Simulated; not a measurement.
# CaAu2Ge2, a composed functional: a self-consistent calculation at fixed positions

Program: an electronic-structure code (development build), plane waves with its own PAW datasets. The cell is a known structure type with other elements put in, then strained and with its atoms displaced. It was generated, and needn't be a real material.

## Input

Lengths are in Å, energies in eV and positions fractional. Keys for the starting density, mixing and convergence are left out.

```yaml
crystal:
  lattice:
    - [-0.000247, 4.439956, 0.000669]
    - [4.435748, -0.000247, -0.001797]
    - [2.219835, 2.219078, -5.137344]
  atoms:
    - { symbol: Ca, position: [0.022978, 0.016159, 0.010862] }
    - { symbol: Au, position: [0.733245, 0.24168, 0.503471] }
    - { symbol: Au, position: [0.259881, 0.743465, 0.490149] }
    - { symbol: Ge, position: [0.306435, 0.35911, 0.310012] }
    - { symbol: Ge, position: [0.644319, 0.636225, 0.7464] }
kpoints:
  mp_grid: { grid: [5, 5, 4], shift: [0.0, 0.5, 0.5] }
magnetization:
  spin_polarized: false
scf:
  occupations: { method: fermi_dirac }
  lower_state_search: "off"
hamiltonian:
  pseudopotentials: { kind: paw }
  xc: { exchange: { rpw86: 0.61, b88: 0.39 }, correlation: pbesol }
basis:
  ecutwfc: 420
```

## Result

- Free energy: -36941.9907 eV per cell, -7388.3981 eV per atom (its zero depends on the PAW datasets)
- Energy extrapolated to zero smearing: -36941.9587 eV per cell
- Valence electrons: 76
- k-points at the start of the run: 50
- Spin: not polarised

Electrons near each atom are the smooth valence density's integral over a sphere (radii in Å: Ca 1.40, Au 1.40, Ge 1.40). The spheres may overlap, only waves up to 11 Å⁻¹ are summed, and the values aren't ionic charges.

| Atom | Electrons |
|---|---|
| Ca 1 | 8.39 |
| Au 2 | 18.14 |
| Au 3 | 18.16 |
| Ge 4 | 13.46 |
| Ge 5 | 13.09 |

Long-wave Fourier components of the smooth valence density, as its integral over the cell times exp(-iG·r), in electrons:

| h k l | d, Å | Re | Im |
|---|---|---|---|
| 0 0 1 | 5.137 | -28.7 | -0.34 |
| 1 0 0 | 4.076 | -6.38 | -2.74 |
| 1 0 1 | 4.075 | -9.06 | -1.05 |
| 0 1 1 | 4.074 | -5.91 | 1.13 |
| 0 1 0 | 4.071 | -7.42 | -0.91 |
| 1 -1 0 | 3.138 | 0.78 | 3.10 |
| 1 1 1 | 3.138 | 0.83 | -4.12 |
| 1 0 -1 | 2.712 | 24.1 | 5.26 |
| 0 1 2 | 2.712 | 18.5 | -6.75 |
| 1 0 2 | 2.711 | 19.0 | -4.26 |
| 0 1 -1 | 2.710 | 19.7 | 2.86 |
| 1 -1 -1 | 2.679 | 19.3 | -2.98 |
| 1 1 2 | 2.678 | 24.9 | 0.52 |
| 1 1 0 | 2.677 | 19.4 | -0.86 |

This state isn't known to be the ground state.
